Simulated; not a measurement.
# As2Au6S6Se, PBEsol: a self-consistent calculation at fixed positions

Program: an electronic-structure code (development build), plane waves with its own PAW datasets. The cell is a crystal's, with a point defect. It was generated, and needn't be a real material.

## Input

Lengths are in Å, energies in eV and positions fractional. Keys for the starting density, mixing and convergence are left out.

```yaml
crystal:
  lattice:
    - [6.897607, 0.158535, 0.111311]
    - [-1.44664, 6.76477, 0.009444]
    - [-1.544244, -2.058817, 6.358443]
  atoms:
    - { symbol: As, position: [0.064703, 0.06213, 0.066278] }
    - { symbol: As, position: [0.58922, 0.59774, 0.600912] }
    - { symbol: Au, position: [0.625623, 0.51918, 0.990054] }
    - { symbol: Au, position: [0.016599, 0.613398, 0.499425] }
    - { symbol: Au, position: [0.496113, 0.99423, 0.620494] }
    - { symbol: Au, position: [0.014453, 0.137488, 0.490597] }
    - { symbol: Au, position: [0.107868, 0.473621, 0.993124] }
    - { symbol: Au, position: [0.491777, 0.002839, 0.104641] }
    - { symbol: S, position: [0.798653, 0.225376, 0.035465] }
    - { symbol: S, position: [0.994493, 0.777777, 0.188655] }
    - { symbol: S, position: [0.228928, 0.021587, 0.77485] }
    - { symbol: S, position: [0.671797, 0.300794, 0.505117] }
    - { symbol: S, position: [0.272229, 0.470256, 0.6801] }
    - { symbol: S, position: [0.47665, 0.709504, 0.31915] }
    - { symbol: Se, position: [0.65796, 0.788124, 0.899031] }
kpoints:
  mp_grid: { grid: [3, 3, 3], shift: [0.5, 0.0, 0.0] }
magnetization:
  spin_polarized: false
scf:
  occupations: { method: fermi_dirac }
  lower_state_search: "off"
hamiltonian:
  pseudopotentials: { kind: paw }
  xc: pbesol
total_charge: 1
basis:
  ecutwfc: 420
```

## Result

- Free energy: -98403.8559 eV per cell, -6560.2571 eV per atom (its zero depends on the PAW datasets)
- Energy extrapolated to zero smearing: -98403.7200 eV per cell
- Valence electrons: 195
- k-points at the start of the run: 14
- Spin: not polarised

Electrons near each atom are the smooth valence density's integral over a sphere (radii in Å: As 1.40, Au 1.40, S 1.32, Se 1.40). The spheres may overlap, only waves up to 11 Å⁻¹ are summed, and the values aren't ionic charges.

| Atom | Electrons |
|---|---|
| As 1 | 13.92 |
| As 2 | 14.68 |
| Au 3 | 18.11 |
| Au 4 | 17.66 |
| Au 5 | 17.85 |
| Au 6 | 17.68 |
| Au 7 | 17.67 |
| Au 8 | 17.80 |
| S 9 | 5.30 |
| S 10 | 5.27 |
| S 11 | 5.30 |
| S 12 | 5.22 |
| S 13 | 5.30 |
| S 14 | 5.24 |
| Se 15 | 16.09 |

Long-wave Fourier components of the smooth valence density, as its integral over the cell times exp(-iG·r), in electrons:

| h k l | d, Å | Re | Im |
|---|---|---|---|
| 1 0 0 | 6.516 | -6.58 | 9.41 |
| 0 1 0 | 6.488 | 2.24 | 12.9 |
| 0 0 1 | 6.392 | 12.4 | 12.4 |
| 0 1 -1 | 5.434 | 5.39 | 10.4 |
| 1 0 -1 | 5.362 | -6.21 | 23.6 |
| 1 -1 0 | 5.321 | 0.03 | 12.4 |
| 1 1 -1 | 4.220 | -15.6 | 6.31 |
| 1 -1 1 | 4.128 | 4.51 | 12.9 |
| 1 1 0 | 4.107 | -24.1 | -30.0 |
| 1 -1 -1 | 4.052 | 14.7 | -2.25 |
| 1 0 1 | 4.040 | -15.0 | -12.4 |
| 0 1 1 | 3.997 | -8.40 | -7.95 |
| 0 2 -1 | 3.319 | 22.7 | 22.0 |
| 2 0 -1 | 3.293 | -33.8 | -11.0 |

This state isn't known to be the ground state.
